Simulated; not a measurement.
# GaIr3N, LDA: a self-consistent calculation at fixed positions

Program: an electronic-structure code (development build), plane waves with its own PAW datasets. The cell is a known structure type with other elements put in, then strained and with its atoms displaced. It was generated, and needn't be a real material.

## Input

Lengths are in Å, energies in eV and positions fractional. Keys for the starting density, mixing and convergence are left out.

```yaml
crystal:
  lattice:
    - [4.106565, -0.045163, -0.030974]
    - [-0.045163, 3.810677, -0.054752]
    - [-0.030974, -0.054752, 3.997698]
  atoms:
    - { symbol: Ga, position: [0.977595, 0.985175, 0.01614] }
    - { symbol: Ir, position: [0.993048, 0.510886, 0.48984], spin: 1, spin_axis: [-0.73179, -0.68153, -0.00339] }
    - { symbol: Ir, position: [0.488037, 0.990981, 0.489733], spin: 1, spin_axis: [0.89026, -0.43698, 0.12843] }
    - { symbol: Ir, position: [0.497935, 0.515284, 0.012501], spin: 1, spin_axis: [0.1716, -0.72203, -0.67025] }
    - { symbol: "N", position: [0.476681, 0.51195, 0.489757] }
kpoints:
  mp_grid: { grid: [5, 5, 5], shift: [0.0, 0.0, 0.0] }
magnetization:
  noncollinear: true
  spin_orbit: false
scf:
  occupations: { method: fermi_dirac }
hamiltonian:
  pseudopotentials: { kind: paw }
  xc: lda
basis:
  ecutwfc: 420
```

## Result

- Free energy: -39067.8739 eV per cell, -7813.5748 eV per atom (its zero depends on the PAW datasets)
- Energy extrapolated to zero smearing: -39067.8021 eV per cell
- Valence electrons: 69
- k-points at the start of the run: 125
- Spin: spinor wavefunctions, with every site's spin moment under 0.01 μB

Electrons near each atom are the smooth valence density's integral over a sphere (radii in Å: Ga 1.40, Ir 1.40, N 1.02). The spheres may overlap, only waves up to 11 Å⁻¹ are summed, and the values aren't ionic charges.

| Atom | Electrons |
|---|---|
| Ga 1 | 12.19 |
| Ir 2 | 16.36 |
| Ir 3 | 16.73 |
| Ir 4 | 16.49 |
| N 5 | 5.60 |

Long-wave Fourier components of the smooth valence density, as its integral over the cell times exp(-iG·r), in electrons:

| h k l | d, Å | Re | Im |
|---|---|---|---|
| 1 0 0 | 4.105 | -6.02 | 0.35 |
| 0 0 1 | 3.996 | -5.89 | -3.89 |
| 0 1 0 | 3.809 | -5.57 | 3.92 |
| 1 0 -1 | 2.886 | 2.11 | 1.82 |
| 1 0 1 | 2.841 | 2.27 | 1.94 |
| 1 -1 0 | 2.825 | 2.31 | 0.91 |
| 0 1 -1 | 2.797 | 2.14 | 0.27 |
| 1 1 0 | 2.760 | 2.24 | 0.49 |
| 0 1 1 | 2.719 | 2.68 | 0.34 |
| 1 -1 1 | 2.318 | 26.9 | 0.92 |
| 1 1 -1 | 2.305 | 26.3 | 2.34 |
| 1 -1 -1 | 2.296 | 26.4 | 2.08 |
| 1 1 1 | 2.239 | 25.5 | 1.15 |
| 2 0 0 | 2.053 | 26.7 | 4.15 |

This state isn't known to be the ground state.
